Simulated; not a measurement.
# Ca12Zn3As6, a composed functional: a self-consistent calculation at fixed positions

Program: an electronic-structure code (development build), plane waves with its own PAW datasets. The cell is a slab in vacuum. It was generated, and needn't be a real material.

## Input

Lengths are in Å, energies in eV and positions fractional. Keys for the starting density, mixing and convergence are left out.

```yaml
crystal:
  lattice:
    - [8.72767, 0.0, 0.0]
    - [1.583223, -5.012974, 0.0]
    - [0.0, 0.0, 29.66959553]
  atoms:
    - { symbol: Ca, position: [0.683082, 0.007735, 0.33719101] }
    - { symbol: Ca, position: [0.795883, 0.423662, 0.5012821] }
    - { symbol: Ca, position: [0.87014, 0.897535, 0.65335734] }
    - { symbol: Ca, position: [0.479662, 0.542605, 0.41472805] }
    - { symbol: Ca, position: [0.576667, 0.074872, 0.56479931] }
    - { symbol: Ca, position: [0.63919, 0.564506, 0.71351143] }
    - { symbol: Ca, position: [0.190496, 0.752284, 0.32773757] }
    - { symbol: Ca, position: [0.281194, 0.202594, 0.47120016] }
    - { symbol: Ca, position: [0.395553, 0.690924, 0.62579596] }
    - { symbol: Ca, position: [0.843333, 0.400682, 0.28648857] }
    - { symbol: Ca, position: [0.960125, 0.845635, 0.43810245] }
    - { symbol: Ca, position: [0.048923, 0.337148, 0.58511164] }
    - { symbol: Zn, position: [0.073579, 0.330548, 0.38686295] }
    - { symbol: Zn, position: [0.17202, 0.756018, 0.5323215] }
    - { symbol: Zn, position: [0.2622, 0.219863, 0.67861816] }
    - { symbol: As, position: [0.302514, 0.193403, 0.36929474] }
    - { symbol: As, position: [0.415086, 0.638632, 0.51644376] }
    - { symbol: As, position: [0.518893, 0.089085, 0.66908991] }
    - { symbol: As, position: [0.817126, 0.416617, 0.39119333] }
    - { symbol: As, position: [0.910922, 0.921905, 0.54595123] }
    - { symbol: As, position: [0.037442, 0.362598, 0.69709039] }
kpoints:
  mp_grid: { grid: [2, 4, 1], shift: [0.0, 0.5, 0.0] }
magnetization:
  spin_polarized: false
scf:
  occupations: { method: fermi_dirac }
  lower_state_search: "off"
hamiltonian:
  pseudopotentials: { kind: paw }
  xc: { exchange: rpw86, correlation: vwn5 }
efield:
  axis: 3
  dipole_correction: true
basis:
  ecutwfc: 420
```

## Result

- Free energy: -61993.6499 eV per cell, -2952.0786 eV per atom (its zero depends on the PAW datasets)
- Energy extrapolated to zero smearing: -61993.3625 eV per cell
- Valence electrons: 246
- k-points at the start of the run: 4
- Spin: not polarised

Electrons near each atom are the smooth valence density's integral over a sphere (radii in Å: Ca 1.40, Zn 1.40, As 1.40). The spheres may overlap, only waves up to 11 Å⁻¹ are summed, and the values aren't ionic charges.

| Atom | Electrons |
|---|---|
| Ca 1 | 8.41 |
| Ca 2 | 8.48 |
| Ca 3 | 8.42 |
| Ca 4 | 8.47 |
| Ca 5 | 8.47 |
| Ca 6 | 8.39 |
| Ca 7 | 8.40 |
| Ca 8 | 8.48 |
| Ca 9 | 8.47 |
| Ca 10 | 8.39 |
| Ca 11 | 8.46 |
| Ca 12 | 8.46 |
| Zn 13 | 12.12 |
| Zn 14 | 11.81 |
| Zn 15 | 12.05 |
| As 16 | 14.52 |
| As 17 | 14.37 |
| As 18 | 14.35 |
| As 19 | 14.32 |
| As 20 | 14.33 |
| As 21 | 14.40 |

Long-wave Fourier components of the smooth valence density, as its integral over the cell times exp(-iG·r), in electrons:

| h k l | d, Å | Re | Im |
|---|---|---|---|
| 0 0 1 | 29.670 | -171 | 14.4 |
| 0 0 2 | 14.835 | 25.5 | -4.84 |
| 0 0 3 | 9.890 | 51.7 | -16.0 |
| 1 0 0 | 8.322 | 14.6 | -10.7 |
| 1 0 1 | 8.013 | -5.48 | 0.94 |
| 1 0 -1 | 8.013 | -14.9 | 22.7 |
| 0 0 4 | 7.417 | -24.3 | 13.4 |
| 1 0 2 | 7.258 | 1.28 | 1.24 |
| 1 0 -2 | 7.258 | 4.61 | -19.7 |
| 1 0 3 | 6.368 | -6.25 | -2.25 |
| 1 0 -3 | 6.368 | 3.96 | -0.15 |
| 0 0 5 | 5.934 | -28.6 | 22.5 |
| 1 0 4 | 5.537 | 6.87 | -0.38 |
| 1 0 -4 | 5.537 | -4.02 | 14.5 |

This state isn't known to be the ground state.
